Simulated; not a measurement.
# Si8Te16, PBE: a self-consistent calculation at fixed positions

Program: an electronic-structure code (development build), plane waves with its own PAW datasets. The cell is a slab in vacuum. It was generated, and needn't be a real material.

## Input

Lengths are in Å, energies in eV and positions fractional. Keys for the starting density, mixing and convergence are left out.

```yaml
crystal:
  lattice:
    - [6.475431, 0.0, 0.0]
    - [-0.134316, 4.271343, 0.0]
    - [0.0, 0.0, 44.5581439]
  atoms:
    - { symbol: Si, position: [0.023388, 0.58648, 0.24121931] }
    - { symbol: Si, position: [0.982125, 0.145558, 0.32779866] }
    - { symbol: Si, position: [0.995166, 0.635414, 0.40832094] }
    - { symbol: Si, position: [0.953262, 0.218163, 0.48879119] }
    - { symbol: Si, position: [0.92937, 0.708144, 0.56705895] }
    - { symbol: Si, position: [0.928, 0.212554, 0.64446165] }
    - { symbol: Si, position: [0.890383, 0.776717, 0.72917834] }
    - { symbol: Si, position: [0.852836, 0.336411, 0.80923802] }
    - { symbol: Te, position: [0.252754, 0.111178, 0.21861714] }
    - { symbol: Te, position: [0.253002, 0.592559, 0.29700197] }
    - { symbol: Te, position: [0.2336, 0.154737, 0.38296829] }
    - { symbol: Te, position: [0.221435, 0.699525, 0.45923356] }
    - { symbol: Te, position: [0.232514, 0.226352, 0.54142987] }
    - { symbol: Te, position: [0.172698, 0.71617, 0.62072855] }
    - { symbol: Te, position: [0.170899, 0.304852, 0.7027151] }
    - { symbol: Te, position: [0.119771, 0.805042, 0.78007145] }
    - { symbol: Te, position: [0.719568, 0.594875, 0.19076199] }
    - { symbol: Te, position: [0.701022, 0.13282, 0.2724656] }
    - { symbol: Te, position: [0.680072, 0.628548, 0.34984472] }
    - { symbol: Te, position: [0.725764, 0.17063, 0.42982553] }
    - { symbol: Te, position: [0.677401, 0.702224, 0.51949682] }
    - { symbol: Te, position: [0.678748, 0.229731, 0.59337748] }
    - { symbol: Te, position: [0.691372, 0.788218, 0.67374285] }
    - { symbol: Te, position: [0.653401, 0.246531, 0.75727334] }
kpoints:
  mp_grid: { grid: [3, 4, 1], shift: [0.0, 0.0, 0.0] }
magnetization:
  spin_polarized: false
scf:
  occupations: { method: fermi_dirac }
  lower_state_search: "off"
hamiltonian:
  pseudopotentials: { kind: paw }
  xc: pbe
efield:
  axis: 3
  dipole_correction: true
basis:
  ecutwfc: 420
```

## Result

- Free energy: -116757.2472 eV per cell, -4864.8853 eV per atom (its zero depends on the PAW datasets)
- Energy extrapolated to zero smearing: -116756.8903 eV per cell
- Valence electrons: 288
- k-points at the start of the run: 7
- Spin: not polarised

Electrons near each atom are the smooth valence density's integral over a sphere (radii in Å: Si 1.40, Te 1.40). The spheres may overlap, only waves up to 11 Å⁻¹ are summed, and the values aren't ionic charges.

| Atom | Electrons |
|---|---|
| Si 1 | 2.83 |
| Si 2 | 2.74 |
| Si 3 | 2.93 |
| Si 4 | 2.73 |
| Si 5 | 2.89 |
| Si 6 | 2.94 |
| Si 7 | 2.91 |
| Si 8 | 2.77 |
| Te 9 | 13.92 |
| Te 10 | 13.90 |
| Te 11 | 13.95 |
| Te 12 | 13.97 |
| Te 13 | 13.91 |
| Te 14 | 13.97 |
| Te 15 | 13.93 |
| Te 16 | 13.98 |
| Te 17 | 13.84 |
| Te 18 | 13.85 |
| Te 19 | 13.88 |
| Te 20 | 13.95 |
| Te 21 | 13.96 |
| Te 22 | 13.98 |
| Te 23 | 14.00 |
| Te 24 | 14.02 |

Long-wave Fourier components of the smooth valence density, as its integral over the cell times exp(-iG·r), in electrons:

| h k l | d, Å | Re | Im |
|---|---|---|---|
| 0 0 1 | 44.558 | -127 | -6.67 |
| 0 0 2 | 22.279 | -56.2 | -7.61 |
| 0 0 3 | 14.853 | 9.71 | 3.42 |
| 0 0 4 | 11.139 | 33.4 | 5.65 |
| 0 0 5 | 8.912 | 22.5 | 8.67 |
| 0 0 6 | 7.426 | -16.7 | -5.40 |
| 1 0 0 | 6.472 | 9.31 | 7.16 |
| 1 0 1 | 6.405 | -3.39 | 17.3 |
| 1 0 -1 | 6.405 | -0.17 | -14.3 |
| 0 0 7 | 6.365 | -15.0 | -7.34 |
| 1 0 2 | 6.215 | 3.61 | -3.92 |
| 1 0 -2 | 6.215 | -12.3 | -4.65 |
| 1 0 3 | 5.933 | -0.95 | -11.2 |
| 1 0 -3 | 5.933 | -1.01 | 9.01 |

This state isn't known to be the ground state.
